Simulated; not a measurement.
# Ag2F8Au2, a composed functional: a self-consistent calculation at fixed positions

Program: an electronic-structure code (development build), plane waves with its own PAW datasets. The cell is strained, with displaced atoms. It was generated, and needn't be a real material.

## Input

Lengths are in Å, energies in eV and positions fractional. Keys for the starting density, mixing and convergence are left out.

```yaml
crystal:
  lattice:
    - [-0.023452, 5.519314, -0.012087]
    - [5.690302, -0.023452, -0.16389]
    - [2.986485, 2.759219, -5.403284]
  atoms:
    - { symbol: Ag, position: [0.251078, 0.23195, 0.527806] }
    - { symbol: Ag, position: [0.760482, 0.735853, 0.504065] }
    - { symbol: F, position: [0.524571, 0.010672, 0.278446] }
    - { symbol: F, position: [0.030983, 0.215478, 0.23839] }
    - { symbol: F, position: [0.220157, 0.712537, 0.2228] }
    - { symbol: F, position: [0.679649, 0.537325, 0.248361] }
    - { symbol: F, position: [0.929029, 0.801094, 0.759932] }
    - { symbol: F, position: [0.428609, 0.950576, 0.76908] }
    - { symbol: F, position: [0.286816, 0.442602, 0.738403] }
    - { symbol: F, position: [0.784594, 0.310606, 0.759201] }
    - { symbol: Au, position: [0.491574, 0.008582, 0.989335] }
    - { symbol: Au, position: [0.020889, 0.503224, 0.968048] }
kpoints:
  mp_grid: { grid: [4, 4, 4], shift: [0.0, 0.5, 0.5] }
magnetization:
  spin_polarized: false
scf:
  occupations: { method: fermi_dirac }
  lower_state_search: "off"
hamiltonian:
  pseudopotentials: { kind: paw }
  xc: { exchange: slater, correlation: pbe }
basis:
  ecutwfc: 420
```

## Result

- Free energy: -46617.5058 eV per cell, -3884.7922 eV per atom (its zero depends on the PAW datasets)
- Energy extrapolated to zero smearing: -46617.5043 eV per cell
- Valence electrons: 132
- k-points at the start of the run: 32
- Spin: not polarised

Electrons near each atom are the smooth valence density's integral over a sphere (radii in Å: Ag 1.40, F 0.96, Au 1.40). The spheres may overlap, only waves up to 11 Å⁻¹ are summed, and the values aren't ionic charges.

| Atom | Electrons |
|---|---|
| Ag 1 | 17.83 |
| Ag 2 | 17.79 |
| F 3 | 6.59 |
| F 4 | 6.71 |
| F 5 | 6.77 |
| F 6 | 6.57 |
| F 7 | 6.69 |
| F 8 | 6.73 |
| F 9 | 6.72 |
| F 10 | 6.72 |
| Au 11 | 18.86 |
| Au 12 | 18.60 |

Long-wave Fourier components of the smooth valence density, as the integral over the cell of the density times exp(-iG·r), in electrons:

| h k l | d, Å | Re | Im |
|---|---|---|---|
| 0 0 1 | 5.309 | 0.33 | 7.47 |
| 0 1 1 | 5.135 | 3.21 | -1.70 |
| 1 0 1 | 4.906 | 2.44 | -0.07 |
| 0 1 0 | 4.895 | 0.15 | 0.39 |
| 1 0 0 | 4.888 | -0.86 | -3.53 |
| 1 -1 0 | 3.976 | -8.65 | -3.53 |
| 1 1 1 | 3.942 | -9.09 | -5.58 |
| 1 -1 -1 | 3.240 | -53.6 | 2.59 |
| 1 1 2 | 3.233 | -49.5 | -1.55 |
| 1 -1 1 | 3.128 | -47.0 | 3.79 |
| 1 1 0 | 3.102 | -49.2 | -3.30 |
| 0 1 2 | 3.085 | -1.73 | 0.68 |
| 1 0 2 | 2.986 | -5.26 | -1.23 |
| 1 0 -1 | 2.973 | -1.29 | -5.53 |

This state isn't known to be the ground state.
